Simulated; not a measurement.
# OsCr6, a composed functional: a self-consistent calculation at fixed positions

Program: an electronic-structure code (development build), plane waves with its own PAW datasets. The cell is a crystal's, with a point defect. It was generated, and needn't be a real material.

## Input

Lengths are in Å, energies in eV and positions fractional. Keys for the starting density, mixing and convergence are left out.

```yaml
crystal:
  lattice:
    - [4.676068, 0.008056, -0.020375]
    - [0.008056, 4.700265, -0.016599]
    - [-0.020375, -0.016599, 4.698477]
  atoms:
    - { symbol: Os, position: [0.991617, 0.996317, 0.001733] }
    - { symbol: Cr, position: [0.252146, 0.004748, 0.493274] }
    - { symbol: Cr, position: [0.4978, 0.741928, 0.007096] }
    - { symbol: Cr, position: [0.752611, 0.995128, 0.496338] }
    - { symbol: Cr, position: [0.489569, 0.250034, 0.006403] }
    - { symbol: Cr, position: [0.999381, 0.501346, 0.744262] }
    - { symbol: Cr, position: [0.005686, 0.501625, 0.245925] }
kpoints:
  mp_grid: { grid: [4, 4, 4], shift: [0.5, 0.5, 0.0] }
magnetization:
  spin_polarized: false
scf:
  occupations: { method: cold, width: 0.062 }
  lower_state_search: "off"
hamiltonian:
  pseudopotentials: { kind: paw }
  xc: { exchange: r2scan, correlation: pbesol }
basis:
  ecutwfc: 500
```

## Result

- Free energy: -31722.4479 eV per cell, -4531.7783 eV per atom (its zero depends on the PAW datasets)
- Energy extrapolated to zero smearing: -31722.4487 eV per cell
- Valence electrons: 100
- k-points at the start of the run: 32
- Spin: not polarised

Electrons near each atom are the smooth valence density's integral over a sphere (radii in Å: Os 1.40, Cr 1.40). The spheres may overlap, only waves up to 11 Å⁻¹ are summed, and the values aren't ionic charges.

| Atom | Electrons |
|---|---|
| Os 1 | 15.12 |
| Cr 2 | 13.55 |
| Cr 3 | 13.56 |
| Cr 4 | 13.57 |
| Cr 5 | 13.56 |
| Cr 6 | 13.53 |
| Cr 7 | 13.58 |

Long-wave Fourier components of the smooth valence density, as its integral over the cell times exp(-iG·r), in electrons:

| h k l | d, Å | Re | Im |
|---|---|---|---|
| 0 1 0 | 4.700 | 11.9 | 0.50 |
| 0 0 1 | 4.698 | 12.4 | -1.91 |
| 1 0 0 | 4.676 | 12.5 | -0.65 |
| 0 1 -1 | 3.335 | -10.4 | 0.96 |
| 1 0 -1 | 3.329 | -9.41 | -1.03 |
| 1 1 0 | 3.321 | -10.5 | 1.28 |
| 0 1 1 | 3.311 | -10.2 | -0.53 |
| 1 -1 0 | 3.309 | -8.23 | 0.44 |
| 1 0 1 | 3.300 | -10.6 | 0.46 |
| 1 1 -1 | 2.726 | 8.42 | 0.70 |
| 1 -1 -1 | 2.707 | 8.17 | 0.40 |
| 1 -1 1 | 2.704 | 8.56 | 0.13 |
| 1 1 1 | 2.697 | 8.62 | 0.54 |
| 0 2 0 | 2.350 | 22.2 | -0.74 |

This state isn't known to be the ground state.
